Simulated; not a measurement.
# Pt2Sb2, PBEsol: a self-consistent calculation at fixed positions

Program: an electronic-structure code (development build), plane waves with its own PAW datasets. The cell is strained, with displaced atoms. It was generated, and needn't be a real material.

## Input

Lengths are in Å, energies in eV and positions fractional. Keys for the starting density, mixing and convergence are left out.

```yaml
crystal:
  lattice:
    - [2.114114, 3.648602, 0.026568]
    - [-2.048478, 3.610707, 0.011324]
    - [0.020196, 0.028986, 5.500137]
  atoms:
    - { symbol: Pt, position: [0.966487, 0.017914, 0.047563] }
    - { symbol: Pt, position: [0.982182, 0.946626, 0.439003] }
    - { symbol: Sb, position: [0.30824, 0.352524, 0.284464] }
    - { symbol: Sb, position: [0.620324, 0.804691, 0.768193] }
kpoints:
  mp_grid: { grid: [5, 5, 4], shift: [0.0, 0.0, 0.0] }
magnetization:
  spin_polarized: false
scf:
  occupations: { method: fermi_dirac, width: 0.0318 }
  lower_state_search: "off"
hamiltonian:
  pseudopotentials: { kind: paw }
  xc: pbesol
basis:
  ecutwfc: 420
```

## Result

- Free energy: -37581.4547 eV per cell, -9395.3637 eV per atom (its zero depends on the PAW datasets)
- Energy extrapolated to zero smearing: -37581.4497 eV per cell
- Valence electrons: 66
- k-points at the start of the run: 51
- Spin: not polarised

Electrons near each atom are the smooth valence density's integral over a sphere (radii in Å: Pt 1.40, Sb 1.40). The spheres may overlap, only waves up to 11 Å⁻¹ are summed, and the values aren't ionic charges.

| Atom | Electrons |
|---|---|
| Pt 1 | 17.53 |
| Pt 2 | 17.77 |
| Sb 3 | 13.51 |
| Sb 4 | 13.13 |

Long-wave Fourier components of the smooth valence density, as its integral over the cell times exp(-iG·r), in electrons:

| h k l | d, Å | Re | Im |
|---|---|---|---|
| 0 0 1 | 5.500 | -0.80 | -10.0 |
| 1 0 0 | 3.639 | 13.9 | 1.56 |
| 1 1 0 | 3.629 | 9.48 | 10.7 |
| 0 1 0 | 3.583 | 21.5 | 4.22 |
| 1 0 1 | 3.051 | -13.0 | -7.06 |
| 1 1 1 | 3.044 | 14.9 | -15.7 |
| 1 0 -1 | 3.019 | 13.1 | 14.1 |
| 1 1 -1 | 3.015 | -12.1 | 4.64 |
| 0 1 -1 | 3.003 | 16.5 | -3.13 |
| 0 1 1 | 3.001 | -11.9 | -0.97 |
| 0 0 2 | 2.750 | 0.01 | 6.63 |
| 1 0 2 | 2.206 | 20.0 | 2.07 |
| 1 1 2 | 2.203 | 16.2 | -1.44 |
| 0 1 -2 | 2.183 | 13.9 | 0.34 |

This state isn't known to be the ground state.
